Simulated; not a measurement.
# Cr3AlB4, RPBE: a self-consistent calculation at fixed positions

Program: an electronic-structure code (development build), plane waves with its own PAW datasets. The cell is strained, with displaced atoms. It was generated, and needn't be a real material.

## Input

Lengths are in Å, energies in eV and positions fractional. Keys for the starting density, mixing and convergence are left out.

```yaml
crystal:
  lattice:
    - [3.026165, 0.000317, 0.000808]
    - [0.00032, 3.01692, 0.034902]
    - [0.002202, 0.094397, 8.08202]
  atoms:
    - { symbol: Cr, position: [0.525436, 0.992012, 0.001817] }
    - { symbol: Cr, position: [0.005012, 0.987549, 0.295029] }
    - { symbol: Cr, position: [0.993372, 0.998622, 0.713027] }
    - { symbol: Al, position: [0.487299, 0.498102, 0.499501] }
    - { symbol: B, position: [0.012577, 0.465916, 0.103778] }
    - { symbol: B, position: [0.004158, 0.497807, 0.892047] }
    - { symbol: B, position: [0.487726, 0.491416, 0.221809] }
    - { symbol: B, position: [0.523434, 0.495584, 0.772029] }
kpoints:
  mp_grid: { grid: [6, 6, 3], shift: [0.0, 0.5, 0.0] }
magnetization:
  spin_polarized: false
scf:
  occupations: { method: fermi_dirac, width: 0.0103 }
  lower_state_search: "off"
hamiltonian:
  pseudopotentials: { kind: paw }
  xc: rpbe
basis:
  ecutwfc: 420
```

## Result

- Free energy: -11318.2868 eV per cell, -1414.7858 eV per atom (its zero depends on the PAW datasets)
- Energy extrapolated to zero smearing: -11318.2860 eV per cell
- Valence electrons: 57
- k-points at the start of the run: 54
- Spin: not polarised

Electrons near each atom are the smooth valence density's integral over a sphere (radii in Å: Cr 1.40, Al 1.40, B 1.15). The spheres may overlap, only waves up to 11 Å⁻¹ are summed, and the values aren't ionic charges.

| Atom | Electrons |
|---|---|
| Cr 1 | 14.00 |
| Cr 2 | 14.00 |
| Cr 3 | 14.12 |
| Al 4 | 2.44 |
| B 5 | 3.53 |
| B 6 | 3.55 |
| B 7 | 3.31 |
| B 8 | 3.33 |

Long-wave Fourier components of the smooth valence density, as its integral over the cell times exp(-iG·r), in electrons:

| h k l | d, Å | Re | Im |
|---|---|---|---|
| 0 0 1 | 8.080 | 9.08 | 0.08 |
| 0 0 2 | 4.040 | -9.83 | 0.62 |
| 1 0 0 | 3.026 | 9.14 | 1.52 |
| 0 1 0 | 3.016 | 22.2 | 0.84 |
| 0 1 1 | 2.848 | 2.85 | -0.03 |
| 1 0 1 | 2.834 | -12.5 | 1.64 |
| 1 0 -1 | 2.833 | -10.5 | 1.12 |
| 0 1 -1 | 2.805 | 2.02 | -0.01 |
| 0 0 3 | 2.693 | 18.4 | -1.34 |
| 0 1 2 | 2.444 | -5.18 | 0.37 |
| 1 0 2 | 2.423 | -19.4 | 2.06 |
| 1 0 -2 | 2.421 | -19.7 | 0.10 |
| 0 1 -2 | 2.390 | -4.09 | -0.70 |
| 1 1 0 | 2.136 | 6.92 | 1.37 |

This state isn't known to be the ground state.
